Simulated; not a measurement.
# Mn2Cl4Rh3Li3O6, PBE +U: a self-consistent calculation at fixed positions

Program: an electronic-structure code (development build), plane waves with its own PAW datasets. The cell is a stack of two films. It was generated, and needn't be a real material.

## Input

Lengths are in Å, energies in eV and positions fractional. Keys for the starting density, mixing and convergence are left out.

```yaml
crystal:
  lattice:
    - [4.429398, 0.004735, -0.026319]
    - [-1.382661, 3.003901, 0.018735]
    - [-0.116042, 0.066759, 19.040925]
  atoms:
    - { symbol: Mn, position: [0.421692, 0.341209, 0.132239] }
    - { symbol: Mn, position: [0.039748, 0.625696, 0.402209] }
    - { symbol: Cl, position: [0.778107, 0.005484, 0.067992] }
    - { symbol: Cl, position: [0.388998, 0.28156, 0.330179] }
    - { symbol: Cl, position: [0.079592, 0.662463, 0.198903] }
    - { symbol: Cl, position: [0.712503, 0.993217, 0.466225] }
    - { symbol: Rh, position: [0.261663, 0.805873, 0.603353] }
    - { symbol: Rh, position: [0.416607, 0.349144, 0.763978] }
    - { symbol: Rh, position: [0.482154, 0.92448, 0.903037] }
    - { symbol: Li, position: [0.839476, 0.075469, 0.676557] }
    - { symbol: Li, position: [0.963479, 0.654822, 0.825746] }
    - { symbol: Li, position: [0.043225, 0.217725, 0.965796] }
    - { symbol: O, position: [0.026733, 0.170291, 0.56714] }
    - { symbol: O, position: [0.144057, 0.789978, 0.712227] }
    - { symbol: O, position: [0.24328, 0.340494, 0.863625] }
    - { symbol: O, position: [0.576105, 0.550402, 0.64634] }
    - { symbol: O, position: [0.660702, 0.969751, 0.790897] }
    - { symbol: O, position: [0.750465, 0.564549, 0.933009] }
kpoints:
  mp_grid: { grid: [5, 6, 1], shift: [0.0, 0.5, 0.0] }
magnetization:
  spin_polarized: false
scf:
  occupations: { method: fermi_dirac }
  lower_state_search: "off"
hamiltonian:
  pseudopotentials: { kind: paw }
  xc: pbe
  hubbard:
    projectors: all-electron-ortho-atomic
    sites:
      - { species: Mn, l: d, u_eff: 1.18 }
      - { species: Rh, l: d, u_eff: 2.06 }
basis:
  ecutwfc: 420
```

## Result

- Free energy: -35330.0305 eV per cell, -1962.7795 eV per atom (its zero depends on the PAW datasets)
- Energy extrapolated to zero smearing: -35329.8031 eV per cell
- Valence electrons: 154
- k-points at the start of the run: 15
- Spin: not polarised

Electrons near each atom are the smooth valence density's integral over a sphere (radii in Å: Mn 1.40, Cl 1.28, Rh 1.40, Li 1.40, O 0.95). The spheres may overlap, only waves up to 11 Å⁻¹ are summed, and the values aren't ionic charges.

| Atom | Electrons |
|---|---|
| Mn 1 | 13.98 |
| Mn 2 | 13.98 |
| Cl 3 | 6.23 |
| Cl 4 | 6.15 |
| Cl 5 | 6.17 |
| Cl 6 | 6.19 |
| Rh 7 | 16.20 |
| Rh 8 | 16.57 |
| Rh 9 | 16.52 |
| Li 10 | 3.81 |
| Li 11 | 3.39 |
| Li 12 | 3.20 |
| O 13 | 5.53 |
| O 14 | 5.59 |
| O 15 | 5.72 |
| O 16 | 5.56 |
| O 17 | 5.65 |
| O 18 | 5.61 |

Eigenvalues of the Hubbard occupation matrices (for one spin):

- Mn 1 3d: 0.11 0.20 0.69 0.92 0.96
- Mn 2 3d: 0.13 0.22 0.67 0.88 0.95
- Rh 7 4d: 0.46 0.53 0.90 0.94 0.97
- Rh 8 4d: 0.45 0.49 0.94 0.96 0.98
- Rh 9 4d: 0.43 0.58 0.95 0.96 0.98

Long-wave Fourier components of the smooth valence density, as its integral over the cell times exp(-iG·r), in electrons:

| h k l | d, Å | Re | Im |
|---|---|---|---|
| 0 0 1 | 19.040 | 1.44 | 31.6 |
| 0 0 2 | 9.520 | -6.64 | 2.57 |
| 0 0 3 | 6.346 | -9.04 | -4.27 |
| 0 0 4 | 4.760 | -34.7 | 9.24 |
| 1 0 0 | 4.026 | -16.9 | -21.4 |
| 1 0 -1 | 3.945 | -27.6 | 25.0 |
| 1 0 1 | 3.932 | -17.7 | -6.94 |
| 0 0 5 | 3.808 | 7.47 | 17.5 |
| 1 0 -2 | 3.718 | 22.0 | 11.2 |
| 1 0 2 | 3.697 | 3.55 | 14.5 |
| 1 0 -3 | 3.412 | 2.69 | 3.03 |
| 1 0 3 | 3.387 | 16.3 | -0.27 |
| 0 0 6 | 3.173 | -29.6 | 11.7 |
| 1 -1 0 | 3.109 | -2.27 | -7.41 |

This state isn't known to be the ground state.
